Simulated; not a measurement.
# Ge2Cu2Tb, PBE +U: a self-consistent calculation at fixed positions

Program: an electronic-structure code (development build), plane waves with its own PAW datasets. The cell is a known structure type with other elements put in, at an estimated volume. It was generated, and needn't be a real material.

## Input

Lengths are in Å, energies in eV and positions fractional. Keys for the starting density, mixing and convergence are left out.

```yaml
crystal:
  lattice:
    - [0.0, 4.01870383, 0.0]
    - [4.01870383, 0.0, 0.0]
    - [2.00935142, 2.00935142, -5.42006152]
  atoms:
    - { symbol: Ge, position: [0.384, 0.384, 0.232] }
    - { symbol: Ge, position: [0.616, 0.616, 0.768] }
    - { symbol: Cu, position: [0.75, 0.25, 0.5], spin: 1.0 }
    - { symbol: Cu, position: [0.25, 0.75, 0.5], spin: 1.0 }
    - { symbol: Tb, position: [0.0, 0.0, 0.0], spin: 6.0 }
kpoints:
  mp_grid: { grid: [5, 5, 4], shift: [0.0, 0.0, 0.5] }
magnetization:
  spin_polarized: true
scf:
  occupations: { method: methfessel_paxton, width: 0.026 }
hamiltonian:
  pseudopotentials: { kind: paw }
  xc: pbe
  hubbard:
    projectors: all-electron-ortho-atomic
    sites:
      - { species: Cu, l: d, u_eff: 6.93 }
      - { species: Tb, l: f, u_eff: 2.93 }
basis:
  ecutwfc: 420
```

## Result

- Free energy: -31784.6655 eV per cell, -6356.9331 eV per atom (its zero depends on the PAW datasets)
- Energy extrapolated to zero smearing: -31784.6655 eV per cell
- Valence electrons: 85
- k-points at the start of the run: 30
- Spin: collinear
- Total spin moment of the cell: about 5.9 μB

Electrons near each atom are the smooth valence density's integral over a sphere (radii in Å: Ge 1.40, Cu 1.40, Tb 1.40). The spheres may overlap, only waves up to 11 Å⁻¹ are summed, and the values aren't ionic charges. The spin moments are the program's own, from other spheres that don't overlap.

| Atom | Electrons | Spin moment, μB |
|---|---|---|
| Ge 1 | 13.20 | -0.03 |
| Ge 2 | 13.20 | -0.03 |
| Cu 3 | 18.69 | -0.02 |
| Cu 4 | 18.69 | -0.02 |
| Tb 5 | 16.69 | 6.00 |

Long-wave Fourier components of the smooth valence density, as its integral over the cell times exp(-iG·r), in electrons:

| h k l | d, Å | Re | Im |
|---|---|---|---|
| 0 0 1 | 5.420 | -16.2 | 0.00 |
| 0 1 0 | 3.768 | -2.85 | 0.00 |
| 0 1 1 | 3.768 | -2.85 | 0.00 |
| 1 0 0 | 3.768 | -2.85 | 0.00 |
| 1 0 1 | 3.768 | -2.85 | 0.00 |
| 1 1 1 | 2.842 | 1.08 | 0.00 |
| 1 -1 0 | 2.842 | 1.08 | 0.00 |
| 0 0 2 | 2.710 | 20.5 | 0.00 |
| 0 1 2 | 2.687 | 20.9 | 0.00 |
| 0 1 -1 | 2.687 | 20.9 | 0.00 |
| 1 0 2 | 2.687 | 20.9 | 0.00 |
| 1 0 -1 | 2.687 | 20.9 | 0.00 |
| 1 1 2 | 2.517 | 38.5 | 0.00 |
| 1 1 0 | 2.517 | 38.5 | 0.00 |

This state isn't known to be the ground state. An open f shell has many self-consistent states, and a run often ends in a higher one.
